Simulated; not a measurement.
# CuF3K, PBE +U: a self-consistent calculation at fixed positions

Program: an electronic-structure code (development build), plane waves with its own PAW datasets. The cell is a known structure type with other elements put in, at an estimated volume. It was generated, and needn't be a real material.

## Input

Lengths are in Å, energies in eV and positions fractional. Keys for the starting density, mixing and convergence are left out.

```yaml
crystal:
  lattice:
    - [4.09677951, 0.0, 0.0]
    - [0.0, 4.09677951, 0.0]
    - [0.0, 0.0, 4.09677951]
  atoms:
    - { symbol: Cu, position: [0.0, 0.0, 0.0], spin: 1.0 }
    - { symbol: F, position: [0.5, 0.0, 0.0] }
    - { symbol: F, position: [0.0, 0.5, 0.0] }
    - { symbol: F, position: [0.0, 0.0, 0.5] }
    - { symbol: K, position: [0.5, 0.5, 0.5] }
kpoints:
  mp_grid: { grid: [5, 5, 5], shift: [0.5, 0.5, 0.5] }
magnetization:
  spin_polarized: true
scf:
  occupations: { method: fermi_dirac }
hamiltonian:
  pseudopotentials: { kind: paw }
  xc: pbe
  hubbard:
    projectors: all-electron-ortho-atomic
    sites: [{ species: Cu, l: d, u_eff: 3.72 }]
basis:
  ecutwfc: 420
```

## Result

- Free energy: -10589.2839 eV per cell, -2117.8568 eV per atom (its zero depends on the PAW datasets)
- Energy extrapolated to zero smearing: -10589.2729 eV per cell
- Valence electrons: 49
- k-points at the start of the run: 10
- Spin: collinear
- Total spin moment of the cell: about 1.0 μB

Electrons near each atom are the smooth valence density's integral over a sphere (radii in Å: Cu 1.40, F 0.96, K 1.40). The spheres may overlap, only waves up to 11 Å⁻¹ are summed, and the values aren't ionic charges. The spin moments are the program's own, from other spheres that don't overlap.

| Atom | Electrons | Spin moment, μB |
|---|---|---|
| Cu 1 | 18.56 | 0.69 |
| F 2 | 6.68 | 0.10 |
| F 3 | 6.68 | 0.10 |
| F 4 | 6.68 | 0.10 |
| K 5 | 7.80 | 0.00 |

Eigenvalues of the Hubbard occupation matrices (spin up; spin down):

- Cu 1 3d: 0.99 0.99 1.00 1.00 1.00; 0.67 0.67 1.00 1.00 1.00

Long-wave Fourier components of the smooth valence density, as the integral over the cell of the density times exp(-iG·r), in electrons:

| h k l | d, Å | Re | Im |
|---|---|---|---|
| 0 0 1 | 4.097 | 15.9 | 0.00 |
| 0 1 0 | 4.097 | 15.9 | 0.00 |
| 1 0 0 | 4.097 | 15.9 | 0.00 |
| 0 1 1 | 2.897 | 13.7 | 0.00 |
| 0 1 -1 | 2.897 | 13.7 | 0.00 |
| 1 0 1 | 2.897 | 13.7 | 0.00 |
| 1 0 -1 | 2.897 | 13.7 | 0.00 |
| 1 1 0 | 2.897 | 13.7 | 0.00 |
| 1 -1 0 | 2.897 | 13.7 | 0.00 |
| 1 1 1 | 2.365 | -5.12 | 0.00 |
| 1 1 -1 | 2.365 | -5.12 | 0.00 |
| 1 -1 1 | 2.365 | -5.12 | 0.00 |
| 1 -1 -1 | 2.365 | -5.12 | 0.00 |
| 0 0 2 | 2.048 | 26.9 | 0.00 |

This state isn't known to be the ground state.
